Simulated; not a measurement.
# Se2O6Pb2, a composed functional: a self-consistent calculation at fixed positions

Program: an electronic-structure code (development build), plane waves with its own PAW datasets. The cell is a slab in vacuum. It was generated, and needn't be a real material.

## Input

Lengths are in Å, energies in eV and positions fractional. Keys for the starting density, mixing and convergence are left out.

```yaml
crystal:
  lattice:
    - [6.614785, 0.0, 0.0]
    - [-1.225512, 7.131258, 0.0]
    - [0.0, 0.0, 11.602016]
  atoms:
    - { symbol: Se, position: [0.896023, 0.624465, 0.071505] }
    - { symbol: Se, position: [0.255421, 0.991239, 0.197314] }
    - { symbol: O, position: [0.044533, 0.387089, 0.291194] }
    - { symbol: O, position: [0.248399, 0.873706, 0.294527] }
    - { symbol: Pb, position: [0.772621, 0.089163, 0.112873] }
    - { symbol: Pb, position: [0.377448, 0.522003, 0.188572] }
    - { symbol: O, position: [0.691602, 0.443198, 0.077325] }
    - { symbol: O, position: [0.377194, 0.88134, 0.091403] }
    - { symbol: O, position: [0.488328, 0.189845, 0.223262] }
    - { symbol: O, position: [0.736828, 0.728749, 0.19022] }
kpoints:
  mp_grid: { grid: [3, 3, 1], shift: [0.0, 0.0, 0.0] }
magnetization:
  spin_polarized: false
scf:
  occupations: { method: gaussian, width: 0.1474 }
  lower_state_search: "off"
hamiltonian:
  pseudopotentials: { kind: paw }
  xc: { exchange: { pbe: 0.79, b88: 0.21 }, correlation: pbe }
basis:
  ecutwfc: 420
```

## Result

- Free energy: -38166.4322 eV per cell, -3816.6432 eV per atom (its zero depends on the PAW datasets)
- Energy extrapolated to zero smearing: -38166.3781 eV per cell
- Valence electrons: 96
- k-points at the start of the run: 5
- Spin: not polarised

Electrons near each atom are the smooth valence density's integral over a sphere (radii in Å: Se 1.40, O 0.95, Pb 1.40). The spheres may overlap, only waves up to 11 Å⁻¹ are summed, and the values aren't ionic charges.

| Atom | Electrons |
|---|---|
| Se 1 | 15.38 |
| Se 2 | 17.62 |
| O 3 | 5.25 |
| O 4 | 6.20 |
| Pb 5 | 11.69 |
| Pb 6 | 11.71 |
| O 7 | 5.64 |
| O 8 | 5.66 |
| O 9 | 5.53 |
| O 10 | 5.45 |

Long-wave Fourier components of the smooth valence density, as its integral over the cell times exp(-iG·r), in electrons:

| h k l | d, Å | Re | Im |
|---|---|---|---|
| 0 0 1 | 11.602 | 43.8 | -70.9 |
| 0 1 0 | 7.131 | 2.35 | 8.93 |
| 1 0 0 | 6.519 | -2.65 | -2.88 |
| 0 1 1 | 6.075 | 1.58 | 2.23 |
| 0 1 -1 | 6.075 | -6.37 | 13.3 |
| 0 0 2 | 5.801 | -22.2 | -48.2 |
| 1 0 1 | 5.683 | -11.1 | 19.5 |
| 1 0 -1 | 5.683 | 11.3 | 8.04 |
| 1 -1 0 | 5.277 | -9.52 | -19.2 |
| 1 -1 1 | 4.804 | -15.4 | -6.93 |
| 1 -1 -1 | 4.804 | 7.93 | -16.6 |
| 0 1 2 | 4.500 | -2.84 | 2.64 |
| 0 1 -2 | 4.500 | -16.2 | 6.39 |
| 1 1 0 | 4.451 | -3.32 | -9.28 |

This state isn't known to be the ground state.
